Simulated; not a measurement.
# Ho4Ni4Ga4, PBE: a self-consistent calculation at fixed positions

Program: an electronic-structure code (development build), plane waves with its own PAW datasets. The cell is disordered. It was generated, and needn't be a real material.

## Input

Lengths are in Å, energies in eV and positions fractional. Keys for the starting density, mixing and convergence are left out.

```yaml
crystal:
  lattice:
    - [5.938784, 0.31391, 0.818915]
    - [-0.122054, 6.677765, -0.122459]
    - [0.304181, 0.352252, 5.621722]
  atoms:
    - { symbol: Ho, position: [0.526921, 0.080059, 0.194384] }
    - { symbol: Ho, position: [0.74267, 0.271555, 0.636958] }
    - { symbol: Ho, position: [0.381437, 0.775185, 0.636364] }
    - { symbol: Ho, position: [0.039803, 0.941935, 0.084905] }
    - { symbol: Ni, position: [0.3714, 0.407609, 0.455743] }
    - { symbol: Ni, position: [0.891258, 0.340982, 0.060788] }
    - { symbol: Ni, position: [0.693036, 0.748276, 0.93722] }
    - { symbol: Ni, position: [0.906929, 0.873277, 0.57216] }
    - { symbol: Ga, position: [0.748279, 0.607588, 0.332212] }
    - { symbol: Ga, position: [0.341081, 0.640192, 0.147482] }
    - { symbol: Ga, position: [0.173786, 0.142363, 0.654673] }
    - { symbol: Ga, position: [0.289787, 0.341779, 0.940457] }
kpoints:
  mp_grid: { grid: [3, 3, 3], shift: [0.5, 0.5, 0.0] }
magnetization:
  spin_polarized: false
scf:
  occupations: { method: fermi_dirac }
  lower_state_search: "off"
hamiltonian:
  pseudopotentials: { kind: paw }
  xc: pbe
basis:
  ecutwfc: 420
```

## Result

- Free energy: -83759.6708 eV per cell, -6979.9726 eV per atom (its zero depends on the PAW datasets)
- Energy extrapolated to zero smearing: -83758.3363 eV per cell
- Valence electrons: 208
- k-points at the start of the run: 14
- Spin: not polarised

Electrons near each atom are the smooth valence density's integral over a sphere (radii in Å: Ho 1.40, Ni 1.38, Ga 1.40). The spheres may overlap, only waves up to 11 Å⁻¹ are summed, and the values aren't ionic charges.

| Atom | Electrons |
|---|---|
| Ho 1 | 19.14 |
| Ho 2 | 19.07 |
| Ho 3 | 19.14 |
| Ho 4 | 19.19 |
| Ni 5 | 17.81 |
| Ni 6 | 17.60 |
| Ni 7 | 17.72 |
| Ni 8 | 17.58 |
| Ga 9 | 12.23 |
| Ga 10 | 12.36 |
| Ga 11 | 12.47 |
| Ga 12 | 12.36 |

Long-wave Fourier components of the smooth valence density, as its integral over the cell times exp(-iG·r), in electrons:

| h k l | d, Å | Re | Im |
|---|---|---|---|
| 0 1 0 | 6.672 | 6.99 | 0.45 |
| 1 0 0 | 5.889 | -9.08 | 7.92 |
| 0 0 1 | 5.531 | 3.44 | -1.41 |
| 1 0 1 | 4.483 | 14.5 | 12.1 |
| 1 1 0 | 4.468 | 14.8 | -2.66 |
| 1 -1 0 | 4.364 | 23.2 | 6.00 |
| 0 1 1 | 4.340 | 3.73 | 7.18 |
| 0 1 -1 | 4.181 | 3.54 | -5.65 |
| 1 1 1 | 3.808 | -4.10 | -7.28 |
| 1 0 -1 | 3.694 | 10.7 | -2.05 |
| 1 -1 1 | 3.640 | -16.2 | 16.8 |
| 0 2 0 | 3.336 | -29.8 | 26.5 |
| 1 -1 -1 | 3.246 | 4.51 | 0.22 |
| 1 1 -1 | 3.218 | -29.5 | -21.6 |

This state isn't known to be the ground state.
